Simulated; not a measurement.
# ThCl6Cs2, PBE: a self-consistent calculation at fixed positions

Program: an electronic-structure code (development build), plane waves with its own PAW datasets. The cell matches entry 2310668 of the Crystallography Open Database, at 1.028 times its volume per atom.

## Input

Lengths are in Å, energies in eV and positions fractional. Keys for the starting density, mixing and convergence are left out.

```yaml
crystal:
  lattice:
    - [7.683822, 0.0, 0.0]
    - [-3.841911, 6.654388, 0.0]
    - [0.0, 0.0, 6.09337]
  atoms:
    - { symbol: Th, position: [0.0, 0.0, 0.0] }
    - { symbol: Cl, position: [0.178, 0.822, 0.256] }
    - { symbol: Cl, position: [0.178, 0.356, 0.256] }
    - { symbol: Cl, position: [0.644, 0.822, 0.256] }
    - { symbol: Cl, position: [0.822, 0.178, 0.744] }
    - { symbol: Cl, position: [0.356, 0.178, 0.744] }
    - { symbol: Cl, position: [0.822, 0.644, 0.744] }
    - { symbol: Cs, position: [0.3333, 0.6667, 0.75] }
    - { symbol: Cs, position: [0.6667, 0.3333, 0.25] }
kpoints:
  mp_grid: { grid: [3, 3, 3], shift: [0.0, 0.0, 0.5] }
magnetization:
  spin_polarized: false
scf:
  occupations: { method: gaussian, width: 0.1177 }
  lower_state_search: "off"
hamiltonian:
  pseudopotentials: { kind: paw }
  xc: pbe
basis:
  ecutwfc: 420
```

## Result

- Free energy: -31071.2044 eV per cell, -3452.3560 eV per atom (its zero depends on the PAW datasets)
- Energy extrapolated to zero smearing: -31071.2044 eV per cell
- Valence electrons: 72
- k-points at the start of the run: 10
- Spin: not polarised

Electrons near each atom are the smooth valence density's integral over a sphere (radii in Å: Th 1.40, Cl 1.28, Cs 1.40). The spheres may overlap, only waves up to 11 Å⁻¹ are summed, and the values aren't ionic charges.

| Atom | Electrons |
|---|---|
| Th 1 | 8.35 |
| Cl 2 | 6.19 |
| Cl 3 | 6.19 |
| Cl 4 | 6.19 |
| Cl 5 | 6.19 |
| Cl 6 | 6.19 |
| Cl 7 | 6.19 |
| Cs 8 | 6.68 |
| Cs 9 | 6.68 |

Long-wave Fourier components of the smooth valence density, as its integral over the cell times exp(-iG·r), in electrons:

| h k l | d, Å | Re | Im |
|---|---|---|---|
| 1 0 0 | 6.654 | 5.26 | 0.00 |
| 0 1 0 | 6.654 | 5.26 | 0.00 |
| 1 -1 0 | 6.654 | 5.25 | 0.00 |
| 0 0 1 | 6.093 | 7.19 | 0.00 |
| 0 1 1 | 4.494 | 8.00 | 0.00 |
| 0 1 -1 | 4.494 | 5.08 | 0.00 |
| 1 0 1 | 4.494 | 5.08 | 0.00 |
| 1 0 -1 | 4.494 | 8.00 | 0.00 |
| 1 -1 1 | 4.494 | 8.01 | 0.00 |
| 1 -1 -1 | 4.494 | 5.07 | 0.00 |
| 1 1 0 | 3.842 | 5.50 | 0.00 |
| 2 -1 0 | 3.842 | 5.50 | 0.00 |
| 1 -2 0 | 3.842 | 5.50 | 0.00 |
| 2 0 0 | 3.327 | -11.0 | 0.00 |

This state isn't known to be the ground state.
